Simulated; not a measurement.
# Pd3Tl3Pr3, PBEsol: a self-consistent calculation at fixed positions

Program: an electronic-structure code (development build), plane waves with its own PAW datasets. The cell is disordered. It was generated, and needn't be a real material.

## Input

Lengths are in Å, energies in eV and positions fractional. Keys for the starting density, mixing and convergence are left out.

```yaml
crystal:
  lattice:
    - [5.581556, 0.425464, -0.465077]
    - [-1.413968, 6.837244, 0.610306]
    - [0.972826, -1.149127, 5.738137]
  atoms:
    - { symbol: Pd, position: [0.956267, 0.454539, 0.815147] }
    - { symbol: Tl, position: [0.655711, 0.645628, 0.442359] }
    - { symbol: Tl, position: [0.607733, 0.034417, 0.488608] }
    - { symbol: Tl, position: [0.976221, 0.88998, 0.18934] }
    - { symbol: Pd, position: [0.699971, 0.228, 0.121392] }
    - { symbol: Pd, position: [0.393529, 0.351191, 0.663932] }
    - { symbol: Pr, position: [0.503869, 0.774498, 0.943453] }
    - { symbol: Pr, position: [0.141305, 0.496373, 0.293594] }
    - { symbol: Pr, position: [0.074941, 0.967727, 0.695136] }
kpoints:
  mp_grid: { grid: [3, 3, 3], shift: [0.5, 0.0, 0.0] }
magnetization:
  spin_polarized: false
scf:
  occupations: { method: gaussian, width: 0.0892 }
  lower_state_search: "off"
hamiltonian:
  pseudopotentials: { kind: paw }
  xc: pbesol
basis:
  ecutwfc: 420
```

## Result

- Free energy: -75129.5118 eV per cell, -8347.7235 eV per atom (its zero depends on the PAW datasets)
- Energy extrapolated to zero smearing: -75129.3792 eV per cell
- Valence electrons: 132
- k-points at the start of the run: 14
- Spin: not polarised

Electrons near each atom are the smooth valence density's integral over a sphere (radii in Å: Pd 1.40, Tl 1.40, Pr 1.40). The spheres may overlap, only waves up to 11 Å⁻¹ are summed, and the values aren't ionic charges.

| Atom | Electrons |
|---|---|
| Pd 1 | 17.10 |
| Tl 2 | 11.57 |
| Tl 3 | 11.52 |
| Tl 4 | 11.55 |
| Pd 5 | 17.11 |
| Pd 6 | 17.21 |
| Pr 7 | 10.45 |
| Pr 8 | 10.41 |
| Pr 9 | 10.47 |

Long-wave Fourier components of the smooth valence density, as its integral over the cell times exp(-iG·r), in electrons:

| h k l | d, Å | Re | Im |
|---|---|---|---|
| 0 1 0 | 6.886 | -9.04 | -7.89 |
| 0 0 1 | 5.868 | -3.86 | 6.01 |
| 1 0 0 | 5.559 | -0.61 | 14.7 |
| 0 1 -1 | 4.785 | -7.57 | 9.30 |
| 1 -1 0 | 4.619 | -5.48 | 2.38 |
| 0 1 1 | 4.205 | 7.13 | -12.4 |
| 1 0 1 | 4.142 | 27.0 | 5.81 |
| 1 1 0 | 4.082 | -1.10 | 14.2 |
| 1 0 -1 | 3.937 | -2.92 | 7.45 |
| 1 -1 1 | 3.882 | -16.7 | 10.5 |
| 0 2 0 | 3.443 | 7.67 | 17.4 |
| 1 -1 -1 | 3.421 | -23.8 | -5.74 |
| 1 1 -1 | 3.416 | 0.33 | 3.32 |
| 1 1 1 | 3.290 | 21.5 | -20.9 |

This state isn't known to be the ground state.
